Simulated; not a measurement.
# Cd2F4, r2SCAN with spin-orbit coupling: a self-consistent calculation at fixed positions

Program: an electronic-structure code (development build), plane waves with its own PAW datasets. The cell is strained, with displaced atoms. It was generated, and needn't be a real material.

## Input

Lengths are in Å, energies in eV and positions fractional. Keys for the starting density, mixing and convergence are left out.

```yaml
crystal:
  lattice:
    - [-2.701039, -0.021555, 2.679925]
    - [2.628607, 0.041562, 2.607493]
    - [0.063117, 5.114189, 0.020006]
  atoms:
    - { symbol: Cd, position: [0.991908, 0.962652, 0.994215] }
    - { symbol: Cd, position: [0.53892, 0.516124, 0.517721] }
    - { symbol: F, position: [0.979778, 0.503301, 0.227333] }
    - { symbol: F, position: [0.493068, 0.988261, 0.732477] }
    - { symbol: F, position: [0.068483, 0.472559, 0.732472] }
    - { symbol: F, position: [0.482027, 0.020256, 0.283114] }
kpoints:
  mp_grid: { grid: [5, 5, 4], shift: [0.5, 0.0, 0.0] }
magnetization:
  noncollinear: true
  spin_orbit: true
scf:
  occupations: { method: fermi_dirac, width: 0.1386 }
hamiltonian:
  pseudopotentials: { kind: paw_fr }
  xc: r2scan
basis:
  ecutwfc: 500
```

## Result

- Free energy: -19761.5014 eV per cell, -3293.5836 eV per atom (its zero depends on the PAW datasets)
- Energy extrapolated to zero smearing: -19761.5014 eV per cell
- Valence electrons: 68
- k-points at the start of the run: 51
- Spin: spinor wavefunctions, with every site's spin moment under 0.01 μB

Electrons near each atom are the smooth valence density's integral over a sphere (radii in Å: Cd 1.40, F 0.96). The spheres may overlap, only waves up to 11 Å⁻¹ are summed, and the values aren't ionic charges.

| Atom | Electrons |
|---|---|
| Cd 1 | 18.64 |
| Cd 2 | 18.82 |
| F 3 | 6.77 |
| F 4 | 6.79 |
| F 5 | 6.78 |
| F 6 | 6.76 |

Long-wave Fourier components of the smooth valence density, as its integral over the cell times exp(-iG·r), in electrons:

| h k l | d, Å | Re | Im |
|---|---|---|---|
| 0 0 1 | 5.113 | -1.78 | 2.59 |
| 1 0 0 | 3.805 | -0.15 | 1.76 |
| 0 1 0 | 3.702 | -0.32 | 3.80 |
| 1 0 -1 | 3.069 | 26.6 | -0.56 |
| 1 0 1 | 3.036 | 30.8 | -3.58 |
| 0 1 1 | 3.031 | 24.4 | 1.15 |
| 0 1 -1 | 2.967 | 24.6 | 2.82 |
| 1 -1 0 | 2.663 | 4.94 | -2.95 |
| 1 1 0 | 2.643 | 3.12 | -0.48 |
| 0 0 2 | 2.557 | 4.50 | -3.35 |
| 1 -1 -1 | 2.386 | 5.57 | -2.83 |
| 1 1 1 | 2.356 | 0.80 | 8.42 |
| 1 1 -1 | 2.340 | 2.32 | 5.13 |
| 1 -1 1 | 2.339 | -3.11 | 1.55 |

This state isn't known to be the ground state.
